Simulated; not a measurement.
# Al2Si2Na2, a composed functional: a self-consistent calculation at fixed positions

Program: an electronic-structure code (development build), plane waves with its own PAW datasets. The cell is strained, with displaced atoms. It was generated, and needn't be a real material.

## Input

Lengths are in Å, energies in eV and positions fractional. Keys for the starting density, mixing and convergence are left out.

```yaml
crystal:
  lattice:
    - [4.215309, -0.076176, 0.080808]
    - [-0.076176, 4.242026, 0.046888]
    - [0.144204, 0.083672, 7.618457]
  atoms:
    - { symbol: Al, position: [0.756589, 0.240742, 0.991007] }
    - { symbol: Al, position: [0.248344, 0.760833, 0.998681] }
    - { symbol: Si, position: [0.251241, 0.204219, 0.223355] }
    - { symbol: Si, position: [0.700228, 0.753895, 0.765949] }
    - { symbol: Na, position: [0.256885, 0.262296, 0.625526] }
    - { symbol: Na, position: [0.742139, 0.729699, 0.37869] }
kpoints:
  mp_grid: { grid: [3, 3, 1], shift: [0, 0, 0] }
magnetization:
  spin_polarized: false
scf:
  occupations: { method: gaussian, width: 0.012 }
hamiltonian:
  pseudopotentials: { kind: paw }
  xc: { preset: r2scan0, exx: 0.381 }
basis:
  ecutwfc: 500
```

## Result

The hybrid ran on the mesh above. Its free energy and density were then corrected to a 4×4×3 mesh, by adding the change that an r2SCAN run showed between the two meshes.

- Free energy: -5334.4774 eV per cell, -889.0796 eV per atom (its zero depends on the PAW datasets)
- Valence electrons: 32
- k-points at the start of the run: 5
- Spin: not polarised

Electrons near each atom are the smooth valence density's integral over a sphere (radii in Å: Al 1.40, Si 1.40, Na 1.40). The spheres may overlap, only waves up to 11 Å⁻¹ are summed, and the values aren't ionic charges.

| Atom | Electrons |
|---|---|
| Al 1 | 1.89 |
| Al 2 | 1.93 |
| Si 3 | 3.15 |
| Si 4 | 3.17 |
| Na 5 | 8.24 |
| Na 6 | 8.24 |

Long-wave Fourier components of the smooth valence density, as the integral over the cell of the density times exp(-iG·r), in electrons:

| h k l | d, Å | Re | Im |
|---|---|---|---|
| 0 0 1 | 7.613 | -6.42 | 0.34 |
| 0 1 0 | 4.239 | -0.65 | 0.06 |
| 1 0 0 | 4.211 | -1.31 | -0.10 |
| 0 0 2 | 3.806 | -1.41 | -0.13 |
| 1 0 1 | 3.747 | 6.89 | -0.81 |
| 0 1 1 | 3.740 | 7.75 | -0.46 |
| 0 1 -1 | 3.668 | -5.32 | 0.01 |
| 1 0 -1 | 3.626 | -6.17 | 0.24 |
| 1 -1 0 | 3.044 | 14.5 | -0.24 |
| 1 1 0 | 2.934 | -14.1 | -0.97 |
| 1 0 2 | 2.880 | -13.3 | 0.24 |
| 0 1 2 | 2.865 | -13.7 | -0.16 |
| 1 -1 1 | 2.837 | -10.9 | 0.31 |
| 1 -1 -1 | 2.815 | -8.61 | 0.09 |

This state isn't known to be the ground state.
